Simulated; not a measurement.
# F12K2Ag2Cs4, a composed functional: a self-consistent calculation at fixed positions

Program: an electronic-structure code (development build), plane waves with its own PAW datasets. The cell is strained, with displaced atoms. It was generated, and needn't be a real material.

## Input

Lengths are in Å, energies in eV and positions fractional. Keys for the starting density, mixing and convergence are left out.

```yaml
crystal:
  lattice:
    - [-4.534017, -0.00648, 4.540638]
    - [4.419856, 0.007253, 4.426477]
    - [0.013733, 9.08341, 0.000772]
  atoms:
    - { symbol: F, position: [0.264389, 0.732285, 0.500045] }
    - { symbol: F, position: [0.771961, 0.224461, 0.002092] }
    - { symbol: F, position: [0.000586, 0.006441, 0.231972] }
    - { symbol: F, position: [0.497096, 0.494346, 0.728932] }
    - { symbol: F, position: [0.233278, 0.77109, 0.998134] }
    - { symbol: F, position: [0.725759, 0.269079, 0.497004] }
    - { symbol: F, position: [0.002423, 0.998965, 0.770957] }
    - { symbol: F, position: [0.506271, 0.495279, 0.269316] }
    - { symbol: F, position: [0.232545, 0.226355, 0.001273] }
    - { symbol: F, position: [0.733894, 0.735691, 0.501663] }
    - { symbol: F, position: [0.266862, 0.272158, 0.49923] }
    - { symbol: F, position: [0.770139, 0.772148, 0.000107] }
    - { symbol: K, position: [0.002979, 0.000637, 0.498615] }
    - { symbol: K, position: [0.504822, 0.502308, 0.002932] }
    - { symbol: Ag, position: [0.002631, 0.996452, 0.00106] }
    - { symbol: Ag, position: [0.505052, 0.490389, 0.499105] }
    - { symbol: Cs, position: [0.997406, 0.501917, 0.247491] }
    - { symbol: Cs, position: [0.50125, 0.998731, 0.747991] }
    - { symbol: Cs, position: [0.003279, 0.500418, 0.752966] }
    - { symbol: Cs, position: [0.501883, 0.995728, 0.251025] }
kpoints:
  mp_grid: { grid: [3, 3, 2], shift: [0.0, 0.0, 0.5] }
magnetization:
  spin_polarized: false
scf:
  occupations: { method: fermi_dirac }
  lower_state_search: "off"
hamiltonian:
  pseudopotentials: { kind: paw }
  xc: { exchange: r2scan, correlation: pbe }
basis:
  ecutwfc: 500
```

## Result

- Free energy: -50762.2726 eV per cell, -2538.1136 eV per atom (its zero depends on the PAW datasets)
- Energy extrapolated to zero smearing: -50762.0128 eV per cell
- Valence electrons: 176
- k-points at the start of the run: 9
- Spin: not polarised

Electrons near each atom are the smooth valence density's integral over a sphere (radii in Å: F 0.96, K 1.40, Ag 1.40, Cs 1.40). The spheres may overlap, only waves up to 11 Å⁻¹ are summed, and the values aren't ionic charges.

| Atom | Electrons |
|---|---|
| F 1 | 6.70 |
| F 2 | 6.71 |
| F 3 | 6.72 |
| F 4 | 6.71 |
| F 5 | 6.72 |
| F 6 | 6.73 |
| F 7 | 6.71 |
| F 8 | 6.72 |
| F 9 | 6.71 |
| F 10 | 6.71 |
| F 11 | 6.72 |
| F 12 | 6.72 |
| K 13 | 7.99 |
| K 14 | 7.97 |
| Ag 15 | 18.20 |
| Ag 16 | 18.17 |
| Cs 17 | 6.71 |
| Cs 18 | 6.71 |
| Cs 19 | 6.71 |
| Cs 20 | 6.71 |

Long-wave Fourier components of the smooth valence density, as the integral over the cell of the density times exp(-iG·r), in electrons:

| h k l | d, Å | Re | Im |
|---|---|---|---|
| 0 0 1 | 9.083 | 0.03 | -0.62 |
| 1 0 0 | 6.417 | 0.21 | 0.36 |
| 0 1 0 | 6.255 | 0.85 | -0.79 |
| 1 0 -1 | 5.246 | 26.8 | -0.48 |
| 1 0 1 | 5.236 | 28.5 | -0.39 |
| 0 1 1 | 5.157 | 27.0 | 1.47 |
| 0 1 -1 | 5.146 | 28.1 | 1.37 |
| 0 0 2 | 4.542 | 49.1 | -0.07 |
| 1 1 0 | 4.482 | 49.0 | 0.73 |
| 1 -1 0 | 4.476 | 49.1 | -2.36 |
| 1 1 1 | 4.020 | -0.80 | -1.67 |
| 1 -1 -1 | 4.020 | 0.06 | 1.44 |
| 1 1 -1 | 4.019 | 0.80 | -0.71 |
| 1 -1 1 | 4.010 | -0.09 | 0.93 |

This state isn't known to be the ground state.
